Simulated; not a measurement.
# La4BiO7, a composed functional: a self-consistent calculation at fixed positions

Program: an electronic-structure code (development build), plane waves with its own PAW datasets. The cell is a known structure type with other elements put in, at an estimated volume. It was generated, and needn't be a real material.

## Input

Lengths are in Å, energies in eV and positions fractional. Keys for the starting density, mixing and convergence are left out.

```yaml
crystal:
  lattice:
    - [0.0, 4.163483, 0.0]
    - [6.964129, -2.081741, 0.0]
    - [-0.2487, 2.081741, -7.0964]
  atoms:
    - { symbol: La, position: [0.747, 0.34, 0.846] }
    - { symbol: La, position: [0.253, 0.66, 0.154] }
    - { symbol: La, position: [0.5839, 0.7789, 0.6111] }
    - { symbol: La, position: [0.4161, 0.2211, 0.3889] }
    - { symbol: Bi, position: [0.0, 0.0, 0.0] }
    - { symbol: O, position: [0.5, 0.0, 0.0] }
    - { symbol: O, position: [0.3673, 0.4245, 0.6899] }
    - { symbol: O, position: [0.6327, 0.5755, 0.3101] }
    - { symbol: O, position: [0.0875, 0.2876, 0.1126] }
    - { symbol: O, position: [0.9125, 0.7124, 0.8874] }
    - { symbol: O, position: [0.7961, 0.146, 0.5538] }
    - { symbol: O, position: [0.2039, 0.854, 0.4462] }
kpoints:
  mp_grid: { grid: [5, 3, 3], shift: [0.5, 0.0, 0.0] }
magnetization:
  spin_polarized: false
scf:
  occupations: { method: fermi_dirac, width: 0.117 }
  lower_state_search: "off"
hamiltonian:
  pseudopotentials: { kind: paw }
  xc: { exchange: rpbe, correlation: pbe }
basis:
  ecutwfc: 420
```

## Result

- Free energy: -41450.7798 eV per cell, -3454.2316 eV per atom (its zero depends on the PAW datasets)
- Energy extrapolated to zero smearing: -41450.7475 eV per cell
- Valence electrons: 101
- k-points at the start of the run: 23
- Spin: not polarised

Electrons near each atom are the smooth valence density's integral over a sphere (radii in Å: La 1.40, Bi 1.40, O 0.95). The spheres may overlap, only waves up to 11 Å⁻¹ are summed, and the values aren't ionic charges.

| Atom | Electrons |
|---|---|
| La 1 | 8.23 |
| La 2 | 8.23 |
| La 3 | 8.15 |
| La 4 | 8.15 |
| Bi 5 | 13.24 |
| O 6 | 5.76 |
| O 7 | 5.65 |
| O 8 | 5.65 |
| O 9 | 5.65 |
| O 10 | 5.65 |
| O 11 | 5.65 |
| O 12 | 5.65 |

Long-wave Fourier components of the smooth valence density, as its integral over the cell times exp(-iG·r), in electrons:

| h k l | d, Å | Re | Im |
|---|---|---|---|
| 0 0 1 | 7.096 | 8.77 | 0.00 |
| 0 1 0 | 6.960 | 6.54 | 0.00 |
| 0 1 -1 | 5.058 | 4.09 | 0.00 |
| 0 1 1 | 4.884 | 7.46 | 0.00 |
| 1 0 0 | 3.850 | -0.54 | 0.00 |
| 1 -1 1 | 3.850 | -0.54 | 0.00 |
| 1 0 1 | 3.830 | 5.98 | 0.00 |
| 1 -1 0 | 3.830 | 5.98 | 0.00 |
| 0 0 2 | 3.548 | 14.2 | 0.00 |
| 0 2 0 | 3.480 | -5.42 | 0.00 |
| 0 1 -2 | 3.207 | 26.5 | 0.00 |
| 0 2 -1 | 3.169 | 21.0 | 0.00 |
| 0 1 2 | 3.117 | 23.6 | 0.00 |
| 0 2 1 | 3.082 | 1.31 | 0.00 |

This state isn't known to be the ground state.
